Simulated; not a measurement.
# Bi2Se2Te, ωPBEh: a self-consistent calculation at fixed positions

Program: an electronic-structure code (development build), plane waves with its own PAW datasets. The cell is strained, with displaced atoms. It was generated, and needn't be a real material.

## Input

Lengths are in Å, energies in eV and positions fractional. Keys for the starting density, mixing and convergence are left out.

```yaml
crystal:
  lattice:
    - [3.995631, -0.051557, -0.066861]
    - [-2.042465, 3.584406, 0.076377]
    - [-2.16794, 1.327128, 9.709648]
  atoms:
    - { symbol: Bi, position: [0.387369, 0.608628, 0.180631] }
    - { symbol: Bi, position: [0.607975, 0.426322, 0.800219] }
    - { symbol: Se, position: [0.228394, 0.801846, 0.647266] }
    - { symbol: Se, position: [0.812373, 0.246045, 0.354658] }
    - { symbol: Te, position: [0.992052, 0.991102, 0.989589] }
kpoints:
  mp_grid: { grid: [4, 4, 1], shift: [0, 0, 0] }
magnetization:
  spin_polarized: false
scf:
  occupations: { method: methfessel_paxton, width: 0.0365 }
hamiltonian:
  pseudopotentials: { kind: paw }
  xc: wpbeh
basis:
  ecutwfc: 420
```

## Result

The hybrid ran on the mesh above. Its free energy and density were then corrected to a 5×5×2 mesh, by adding the change that a PBE run showed between the two meshes.

- Free energy: -42697.1337 eV per cell, -8539.4267 eV per atom (its zero depends on the PAW datasets)
- Valence electrons: 78
- k-points at the start of the run: 10
- Spin: not polarised

Electrons near each atom are the smooth valence density's integral over a sphere (radii in Å: Bi 1.40, Se 1.40, Te 1.40). The spheres may overlap, only waves up to 11 Å⁻¹ are summed, and the values aren't ionic charges.

| Atom | Electrons |
|---|---|
| Bi 1 | 12.75 |
| Bi 2 | 12.82 |
| Se 3 | 15.00 |
| Se 4 | 14.90 |
| Te 5 | 14.34 |

Long-wave Fourier components of the smooth valence density, as its integral over the cell times exp(-iG·r), in electrons:

| h k l | d, Å | Re | Im |
|---|---|---|---|
| 0 0 1 | 9.656 | 6.52 | 1.69 |
| 0 0 2 | 4.828 | -10.9 | -0.17 |
| 0 1 0 | 3.521 | -0.45 | 1.67 |
| 1 -1 -1 | 3.511 | 1.53 | -1.49 |
| 0 1 1 | 3.473 | -6.84 | 4.39 |
| 1 0 0 | 3.415 | 2.81 | -0.46 |
| 1 -1 0 | 3.389 | -5.62 | 0.09 |
| 1 0 -1 | 3.365 | -5.71 | 2.23 |
| 0 0 3 | 3.219 | 15.9 | -1.17 |
| 1 -1 -2 | 3.217 | 10.0 | -0.93 |
| 0 1 -1 | 3.164 | 11.7 | -0.03 |
| 1 0 1 | 3.092 | 8.85 | -1.75 |
| 0 1 2 | 3.063 | 44.9 | -1.26 |
| 1 0 -2 | 2.983 | 43.4 | -4.56 |

This state isn't known to be the ground state.
